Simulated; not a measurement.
# B3HgBa4N6, PBE: a self-consistent calculation at fixed positions

Program: an electronic-structure code (development build), plane waves with its own PAW datasets. The cell is a known structure type with other elements put in, at an estimated volume. It was generated, and needn't be a real material.

## Input

Lengths are in Å, energies in eV and positions fractional. Keys for the starting density, mixing and convergence are left out.

```yaml
crystal:
  lattice:
    - [-3.997199, 3.997199, 3.997199]
    - [3.997199, -3.997199, 3.997199]
    - [3.997199, 3.997199, -3.997199]
  atoms:
    - { symbol: B, position: [0.0, 0.5, 0.5] }
    - { symbol: B, position: [0.5, 0.0, 0.5] }
    - { symbol: B, position: [0.5, 0.5, 0.0] }
    - { symbol: Hg, position: [0.0, 0.0, 0.0] }
    - { symbol: Ba, position: [0.5, 0.5, 0.5] }
    - { symbol: Ba, position: [0.5, 0.0, 0.0] }
    - { symbol: Ba, position: [0.0, 0.0, 0.5] }
    - { symbol: Ba, position: [0.0, 0.5, 0.0] }
    - { symbol: "N", position: [0.0, 0.3311, 0.3311] }
    - { symbol: "N", position: [0.3311, 0.0, 0.3311] }
    - { symbol: "N", position: [0.0, 0.6689, 0.6689] }
    - { symbol: "N", position: [0.6689, 0.0, 0.6689] }
    - { symbol: "N", position: [0.3311, 0.3311, 0.0] }
    - { symbol: "N", position: [0.6689, 0.6689, 0.0] }
kpoints:
  mp_grid: { grid: [3, 3, 3], shift: [0.0, 0.0, 0.0] }
magnetization:
  spin_polarized: false
scf:
  occupations: { method: gaussian, width: 0.1194 }
  lower_state_search: "off"
hamiltonian:
  pseudopotentials: { kind: paw }
  xc: pbe
basis:
  ecutwfc: 420
```

## Result

- Free energy: -40393.2659 eV per cell, -2885.2333 eV per atom (its zero depends on the PAW datasets)
- Energy extrapolated to zero smearing: -40393.2475 eV per cell
- Valence electrons: 99
- k-points at the start of the run: 4
- Spin: not polarised

Electrons near each atom are the smooth valence density's integral over a sphere (radii in Å: B 1.15, Hg 1.40, Ba 1.40, N 1.02). The spheres may overlap, only waves up to 11 Å⁻¹ are summed, and the values aren't ionic charges.

| Atom | Electrons |
|---|---|
| B 1 | 4.34 |
| B 2 | 4.34 |
| B 3 | 4.34 |
| Hg 4 | 18.53 |
| Ba 5 | 7.38 |
| Ba 6 | 7.38 |
| Ba 7 | 7.38 |
| Ba 8 | 7.38 |
| N 9 | 5.03 |
| N 10 | 5.03 |
| N 11 | 5.03 |
| N 12 | 5.03 |
| N 13 | 5.03 |
| N 14 | 5.03 |

Long-wave Fourier components of the smooth valence density, as its integral over the cell times exp(-iG·r), in electrons:

| h k l | d, Å | Re | Im |
|---|---|---|---|
| 1 0 -1 | 5.653 | 15.3 | 0.00 |
| 1 -1 0 | 5.653 | 15.3 | 0.00 |
| 0 0 1 | 5.653 | 15.3 | 0.00 |
| 0 1 0 | 5.653 | 15.3 | 0.00 |
| 0 1 -1 | 5.653 | 15.3 | 0.00 |
| 1 0 0 | 5.653 | 15.3 | 0.00 |
| 1 1 -1 | 3.997 | 12.2 | 0.00 |
| 1 -1 1 | 3.997 | 12.2 | 0.00 |
| 1 -1 -1 | 3.997 | 12.2 | 0.00 |
| 1 0 -2 | 3.264 | 0.51 | 0.00 |
| 1 -2 0 | 3.264 | 0.51 | 0.00 |
| 2 -1 -1 | 3.264 | 0.51 | 0.00 |
| 0 1 1 | 3.264 | 0.51 | 0.00 |
| 0 1 -2 | 3.264 | 0.51 | 0.00 |

This state isn't known to be the ground state.
